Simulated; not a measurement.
# Ba2Zn2P2F2, PBE with spin-orbit coupling: a self-consistent calculation at fixed positions

Program: an electronic-structure code (development build), plane waves with its own PAW datasets. The cell is a known structure type with other elements put in, at an estimated volume, with no exact symmetry. It was generated, and needn't be a real material.

## Input

Lengths are in Å, energies in eV and positions fractional. Keys for the starting density, mixing and convergence are left out.

```yaml
crystal:
  lattice:
    - [4.27058667, 0.04933615, -0.06964748]
    - [0.04933615, 4.32125144, 0.00540597]
    - [-0.15847767, 0.01230137, 9.70438278]
  atoms:
    - { symbol: Ba, position: [0.25909, 0.269094, 0.331754] }
    - { symbol: Ba, position: [0.785047, 0.736172, 0.674805] }
    - { symbol: Zn, position: [0.298941, 0.761385, 0.006575] }
    - { symbol: Zn, position: [0.776735, 0.209232, 0.002402] }
    - { symbol: P, position: [0.734658, 0.780599, 0.152985] }
    - { symbol: P, position: [0.256739, 0.311176, 0.850465] }
    - { symbol: F, position: [0.249793, 0.76958, 0.522317] }
    - { symbol: F, position: [0.757619, 0.221557, 0.499225] }
kpoints:
  mp_grid: { grid: [4, 4, 2], shift: [0.0, 0.5, 0.0] }
magnetization:
  noncollinear: true
  spin_orbit: true
scf:
  occupations: { method: gaussian, width: 0.039 }
hamiltonian:
  pseudopotentials: { kind: paw_fr }
  xc: pbe
basis:
  ecutwfc: 420
```

## Result

- Free energy: -21683.9978 eV per cell, -2710.4997 eV per atom (its zero depends on the PAW datasets)
- Energy extrapolated to zero smearing: -21683.9978 eV per cell
- Valence electrons: 68
- k-points at the start of the run: 16
- Spin: spinor wavefunctions, with every site's spin moment under 0.01 μB

Electrons near each atom are the smooth valence density's integral over a sphere (radii in Å: Ba 1.40, Zn 1.40, P 1.39, F 0.96). The spheres may overlap, only waves up to 11 Å⁻¹ are summed, and the values aren't ionic charges.

| Atom | Electrons |
|---|---|
| Ba 1 | 7.32 |
| Ba 2 | 7.36 |
| Zn 3 | 11.25 |
| Zn 4 | 11.19 |
| P 5 | 4.49 |
| P 6 | 4.42 |
| F 7 | 6.69 |
| F 8 | 6.69 |

Long-wave Fourier components of the smooth valence density, as its integral over the cell times exp(-iG·r), in electrons:

| h k l | d, Å | Re | Im |
|---|---|---|---|
| 0 0 1 | 9.700 | 6.29 | 0.42 |
| 0 0 2 | 4.850 | 23.9 | -2.59 |
| 0 1 0 | 4.320 | 3.37 | 0.56 |
| 1 0 0 | 4.268 | -0.55 | 0.21 |
| 1 0 -1 | 3.954 | 1.29 | -1.06 |
| 0 1 1 | 3.951 | -3.70 | -0.70 |
| 0 1 -1 | 3.942 | 6.49 | 1.71 |
| 1 0 1 | 3.860 | -5.56 | 1.89 |
| 1 0 -2 | 3.257 | -9.66 | 0.80 |
| 0 0 3 | 3.233 | 10.1 | 0.45 |
| 0 1 2 | 3.231 | 17.5 | -1.92 |
| 0 1 -2 | 3.221 | -7.26 | 1.23 |
| 1 0 2 | 3.153 | 6.72 | -0.33 |
| 1 1 0 | 3.072 | 16.8 | -0.24 |

This state isn't known to be the ground state.
